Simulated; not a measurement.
# Co2NaH4, PBEsol: a self-consistent calculation at fixed positions

Program: an electronic-structure code (development build), plane waves with its own PAW datasets. The cell is a known structure type with other elements put in, at an estimated volume. It was generated, and needn't be a real material.

## Input

Lengths are in Å, energies in eV and positions fractional. Keys for the starting density, mixing and convergence are left out.

```yaml
crystal:
  lattice:
    - [0.0, 3.490355, 0.0]
    - [3.490355, 0.0, 0.0]
    - [1.745177, 1.745177, -5.755174]
  atoms:
    - { symbol: Co, position: [0.35, 0.35, 0.3], spin: 3, spin_axis: [0.81063, -0.56058, 0.16921] }
    - { symbol: Co, position: [0.65, 0.65, 0.7], spin: 3, spin_axis: [-0.64575, 0.74153, 0.18208] }
    - { symbol: Na, position: [0.0, 0.0, 0.0] }
    - { symbol: H, position: [0.15, 0.15, 0.7] }
    - { symbol: H, position: [0.85, 0.85, 0.3] }
    - { symbol: H, position: [0.0, 0.5, 0.0] }
    - { symbol: H, position: [0.5, 0.0, 0.0] }
kpoints:
  mp_grid: { grid: [5, 5, 3], shift: [0.5, 0.5, 0.5] }
magnetization:
  noncollinear: true
  spin_orbit: false
scf:
  occupations: { method: gaussian, width: 0.0724 }
hamiltonian:
  pseudopotentials: { kind: paw }
  xc: pbesol
basis:
  ecutwfc: 420
```

## Result

- Free energy: -11715.5865 eV per cell, -1673.6552 eV per atom (its zero depends on the PAW datasets)
- Energy extrapolated to zero smearing: -11715.5774 eV per cell
- Valence electrons: 47
- k-points at the start of the run: 24
- Spin: spinor wavefunctions
- Total spin moment of the cell: about (0.0, 0.0, 0.0) μB

Electrons near each atom are the smooth valence density's integral over a sphere (radii in Å: Co 1.39, Na 1.40, H 0.66). The spheres may overlap, only waves up to 11 Å⁻¹ are summed, and the values aren't ionic charges. The spin moments are the program's own, under a smooth weight round each atom that overlaps its neighbours', so an atom can show some of a neighbour's spin and they needn't add up to the total.

| Atom | Electrons | Spin moment (x, y, z), μB |
|---|---|---|
| Co 1 | 15.80 | 1.36, -1.22, -0.01 |
| Co 2 | 15.80 | -1.36, 1.22, 0.01 |
| Na 3 | 9.19 | 0.00, 0.00, 0.00 |
| H 4 | 0.54 | -0.02, 0.02, 0.00 |
| H 5 | 0.54 | 0.02, -0.02, 0.00 |
| H 6 | 0.58 | 0.00, 0.00, 0.00 |
| H 7 | 0.58 | 0.00, 0.00, 0.00 |

Long-wave Fourier components of the smooth valence density, as its integral over the cell times exp(-iG·r), in electrons:

| h k l | d, Å | Re | Im |
|---|---|---|---|
| 0 0 1 | 5.755 | -0.19 | 0.00 |
| 0 1 1 | 3.340 | -7.65 | 0.00 |
| 1 0 1 | 3.340 | -7.65 | 0.00 |
| 0 1 0 | 3.340 | -7.65 | 0.00 |
| 1 0 0 | 3.340 | -7.65 | 0.00 |
| 0 0 2 | 2.878 | -12.9 | 0.00 |
| 0 1 2 | 2.582 | 27.0 | 0.00 |
| 0 1 -1 | 2.582 | 27.0 | 0.00 |
| 1 0 2 | 2.582 | 27.0 | 0.00 |
| 1 0 -1 | 2.582 | 27.0 | 0.00 |
| 1 1 1 | 2.468 | 28.4 | 0.00 |
| 1 -1 0 | 2.468 | 28.4 | 0.00 |
| 1 -1 1 | 2.268 | -2.08 | 0.00 |
| 1 -1 -1 | 2.268 | -2.08 | 0.00 |

This state isn't known to be the ground state.
